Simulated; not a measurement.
# Co7Mo6, a composed functional: a self-consistent calculation at fixed positions

Program: an electronic-structure code (development build), plane waves with its own PAW datasets. The cell is a slab in vacuum. It was generated, and needn't be a real material.

## Input

Lengths are in Å, energies in eV and positions fractional. Keys for the starting density, mixing and convergence are left out.

```yaml
crystal:
  lattice:
    - [4.85943, 0.0, 0.0]
    - [0.22375, -9.094317, 0.0]
    - [0.0, 0.0, 12.700158]
  atoms:
    - { symbol: Co, position: [0.74393, 0.696166, 0.222024] }
    - { symbol: Co, position: [0.506655, 0.759502, 0.066103] }
    - { symbol: Co, position: [0.970991, 0.770395, 0.034369] }
    - { symbol: Co, position: [0.038172, 0.130187, 0.271944] }
    - { symbol: Co, position: [0.729421, 0.193329, 0.072616] }
    - { symbol: Co, position: [0.558048, 0.088858, 0.274369] }
    - { symbol: Mo, position: [0.783896, 0.371297, 0.27143] }
    - { symbol: Mo, position: [0.797655, 0.483184, 0.037764] }
    - { symbol: Co, position: [0.778394, 0.931036, 0.172319] }
    - { symbol: Mo, position: [0.279062, 0.291759, 0.126275] }
    - { symbol: Mo, position: [0.247689, 0.551853, 0.196859] }
    - { symbol: Mo, position: [0.272964, 0.024333, 0.073932] }
    - { symbol: Mo, position: [0.207525, 0.850139, 0.245821] }
kpoints:
  mp_grid: { grid: [4, 2, 1], shift: [0.0, 0.5, 0.0] }
magnetization:
  spin_polarized: false
scf:
  occupations: { method: fermi_dirac }
  lower_state_search: "off"
hamiltonian:
  pseudopotentials: { kind: paw }
  xc: { exchange: b88, correlation: none }
basis:
  ecutwfc: 420
```

## Result

- Free energy: -65150.7202 eV per cell, -5011.5939 eV per atom (its zero depends on the PAW datasets)
- Energy extrapolated to zero smearing: -65150.1830 eV per cell
- Valence electrons: 203
- k-points at the start of the run: 4
- Spin: not polarised

Electrons near each atom are the smooth valence density's integral over a sphere (radii in Å: Co 1.39, Mo 1.40). The spheres may overlap, only waves up to 11 Å⁻¹ are summed, and the values aren't ionic charges.

| Atom | Electrons |
|---|---|
| Co 1 | 16.61 |
| Co 2 | 16.63 |
| Co 3 | 16.41 |
| Co 4 | 16.62 |
| Co 5 | 16.46 |
| Co 6 | 16.55 |
| Mo 7 | 12.25 |
| Mo 8 | 12.17 |
| Co 9 | 17.06 |
| Mo 10 | 12.62 |
| Mo 11 | 12.42 |
| Mo 12 | 12.46 |
| Mo 13 | 12.48 |

Long-wave Fourier components of the smooth valence density, as its integral over the cell times exp(-iG·r), in electrons:

| h k l | d, Å | Re | Im |
|---|---|---|---|
| 0 0 1 | 12.700 | 89.9 | -140 |
| 0 1 0 | 9.094 | 26.2 | 8.30 |
| 0 1 1 | 7.394 | 3.62 | -6.37 |
| 0 1 -1 | 7.394 | 5.12 | 39.8 |
| 0 0 2 | 6.350 | -34.6 | -72.3 |
| 0 1 2 | 5.207 | 0.35 | 5.35 |
| 0 1 -2 | 5.207 | -27.7 | 15.8 |
| 1 0 0 | 4.858 | 5.43 | 27.8 |
| 0 2 0 | 4.547 | -20.8 | -11.8 |
| 1 0 1 | 4.537 | 17.1 | 10.9 |
| 1 0 -1 | 4.537 | -16.3 | 15.9 |
| 1 1 0 | 4.329 | -4.15 | -3.02 |
| 0 2 1 | 4.281 | -32.9 | 10.7 |
| 0 2 -1 | 4.281 | -8.04 | -2.40 |

This state isn't known to be the ground state.
